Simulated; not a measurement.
# In2Fe2O6, a composed functional: a self-consistent calculation at fixed positions

Program: an electronic-structure code (development build), plane waves with its own PAW datasets. The cell is strained, with displaced atoms. It was generated, and needn't be a real material.

## Input

Lengths are in Å, energies in eV and positions fractional. Keys for the starting density, mixing and convergence are left out.

```yaml
crystal:
  lattice:
    - [3.345495, -0.094545, -0.015651]
    - [-1.754626, 2.90283, 0.029537]
    - [-0.057273, 0.091746, 12.459261]
  atoms:
    - { symbol: In, position: [0.984553, 0.051292, 0.982837] }
    - { symbol: In, position: [0.988297, 0.985216, 0.493732] }
    - { symbol: Fe, position: [0.599272, 0.347238, 0.26199] }
    - { symbol: Fe, position: [0.333063, 0.583177, 0.741908] }
    - { symbol: O, position: [0.684567, 0.338468, 0.093867] }
    - { symbol: O, position: [0.311995, 0.578871, 0.580851] }
    - { symbol: O, position: [0.655196, 0.318009, 0.410838] }
    - { symbol: O, position: [0.31493, 0.683224, 0.905549] }
    - { symbol: O, position: [0.998479, 0.054353, 0.237899] }
    - { symbol: O, position: [0.940847, 0.968785, 0.750364] }
kpoints:
  mp_grid: { grid: [6, 6, 2], shift: [0.0, 0.0, 0.0] }
magnetization:
  spin_polarized: false
scf:
  occupations: { method: fermi_dirac }
  lower_state_search: "off"
hamiltonian:
  pseudopotentials: { kind: paw }
  xc: { exchange: slater, correlation: none }
basis:
  ecutwfc: 420
```

## Result

- Free energy: -22613.0993 eV per cell, -2261.3099 eV per atom (its zero depends on the PAW datasets)
- Energy extrapolated to zero smearing: -22612.9379 eV per cell
- Valence electrons: 94
- k-points at the start of the run: 40
- Spin: not polarised

Electrons near each atom are the smooth valence density's integral over a sphere (radii in Å: In 1.40, Fe 1.40, O 0.95). The spheres may overlap, only waves up to 11 Å⁻¹ are summed, and the values aren't ionic charges.

| Atom | Electrons |
|---|---|
| In 1 | 11.61 |
| In 2 | 11.74 |
| Fe 3 | 16.50 |
| Fe 4 | 16.69 |
| O 5 | 5.48 |
| O 6 | 5.63 |
| O 7 | 5.67 |
| O 8 | 5.64 |
| O 9 | 5.58 |
| O 10 | 5.68 |

Long-wave Fourier components of the smooth valence density, as its integral over the cell times exp(-iG·r), in electrons:

| h k l | d, Å | Re | Im |
|---|---|---|---|
| 0 0 1 | 12.458 | -1.88 | 0.63 |
| 0 0 2 | 6.229 | -8.34 | 3.31 |
| 0 0 3 | 4.153 | 1.49 | 1.49 |
| 0 0 4 | 3.115 | 34.2 | 4.02 |
| 1 -1 0 | 2.957 | 14.2 | 5.35 |
| 1 -1 -1 | 2.887 | 26.9 | 1.04 |
| 1 -1 1 | 2.868 | -31.8 | 3.98 |
| 0 1 0 | 2.852 | -3.26 | -7.21 |
| 1 0 0 | 2.814 | 0.54 | -0.79 |
| 0 1 1 | 2.789 | -21.0 | -4.02 |
| 0 1 -1 | 2.771 | 25.5 | 2.38 |
| 1 0 -1 | 2.745 | -20.1 | -3.47 |
| 1 0 1 | 2.745 | 23.8 | 4.61 |
| 1 -1 -2 | 2.687 | -0.93 | 1.56 |

This state isn't known to be the ground state.
